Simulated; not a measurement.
# As2Ge11, r2SCAN: a self-consistent calculation at fixed positions

Program: an electronic-structure code (development build), plane waves with its own PAW datasets. The cell is a crystal's, with a point defect. It was generated, and needn't be a real material.

## Input

Lengths are in Å, energies in eV and positions fractional. Keys for the starting density, mixing and convergence are left out.

```yaml
crystal:
  lattice:
    - [3.580221, 0.004597, 0.032504]
    - [0.010653, 8.139938, 0.035557]
    - [0.092578, 0.0437, 10.56035]
  atoms:
    - { symbol: As, position: [0.011855, 0.377122, 0.001148] }
    - { symbol: As, position: [0.0089, 0.639798, 0.502694] }
    - { symbol: Ge, position: [0.483729, 0.200127, 0.416391] }
    - { symbol: Ge, position: [0.480588, 0.821869, 0.914551] }
    - { symbol: Ge, position: [0.989347, 0.703779, 0.233595] }
    - { symbol: Ge, position: [0.026092, 0.000815, 0.140664] }
    - { symbol: Ge, position: [0.967061, 0.989013, 0.649404] }
    - { symbol: Ge, position: [0.015113, 0.220854, 0.274159] }
    - { symbol: Ge, position: [0.99507, 0.780965, 0.766294] }
    - { symbol: Ge, position: [0.520296, 0.055455, 0.011552] }
    - { symbol: Ge, position: [0.486924, 0.926944, 0.498876] }
    - { symbol: Ge, position: [0.567276, 0.604942, 0.082649] }
    - { symbol: Ge, position: [0.549194, 0.374156, 0.586401] }
kpoints:
  mp_grid: { grid: [5, 3, 2], shift: [0.0, 0.0, 0.5] }
magnetization:
  spin_polarized: false
scf:
  occupations: { method: fermi_dirac, width: 0.0429 }
  lower_state_search: "off"
hamiltonian:
  pseudopotentials: { kind: paw }
  xc: r2scan
basis:
  ecutwfc: 500
```

## Result

- Free energy: -57051.8406 eV per cell, -4388.6031 eV per atom (its zero depends on the PAW datasets)
- Energy extrapolated to zero smearing: -57051.8204 eV per cell
- Valence electrons: 184
- k-points at the start of the run: 15
- Spin: not polarised

Electrons near each atom are the smooth valence density's integral over a sphere (radii in Å: As 1.40, Ge 1.40). The spheres may overlap, only waves up to 11 Å⁻¹ are summed, and the values aren't ionic charges.

| Atom | Electrons |
|---|---|
| As 1 | 13.71 |
| As 2 | 13.68 |
| Ge 3 | 13.37 |
| Ge 4 | 13.34 |
| Ge 5 | 12.84 |
| Ge 6 | 13.38 |
| Ge 7 | 13.26 |
| Ge 8 | 13.15 |
| Ge 9 | 13.35 |
| Ge 10 | 13.36 |
| Ge 11 | 13.04 |
| Ge 12 | 13.01 |
| Ge 13 | 12.69 |

Long-wave Fourier components of the smooth valence density, as its integral over the cell times exp(-iG·r), in electrons:

| h k l | d, Å | Re | Im |
|---|---|---|---|
| 0 0 1 | 10.559 | 1.38 | -13.4 |
| 0 1 0 | 8.140 | 22.7 | 13.7 |
| 0 1 1 | 6.473 | -17.4 | 13.1 |
| 0 1 -1 | 6.420 | 17.2 | 4.41 |
| 0 0 2 | 5.279 | 32.1 | -22.0 |
| 0 1 2 | 4.447 | -3.41 | -8.99 |
| 0 1 -2 | 4.412 | -9.17 | -10.8 |
| 0 2 0 | 4.070 | -7.66 | -0.02 |
| 0 2 1 | 3.808 | -25.3 | 9.14 |
| 0 2 -1 | 3.787 | 42.3 | -7.21 |
| 1 0 0 | 3.580 | 12.7 | 4.70 |
| 0 0 3 | 3.520 | -0.96 | 5.45 |
| 1 0 1 | 3.409 | -1.52 | -8.73 |
| 1 0 -1 | 3.372 | 4.36 | 10.1 |

This state isn't known to be the ground state.
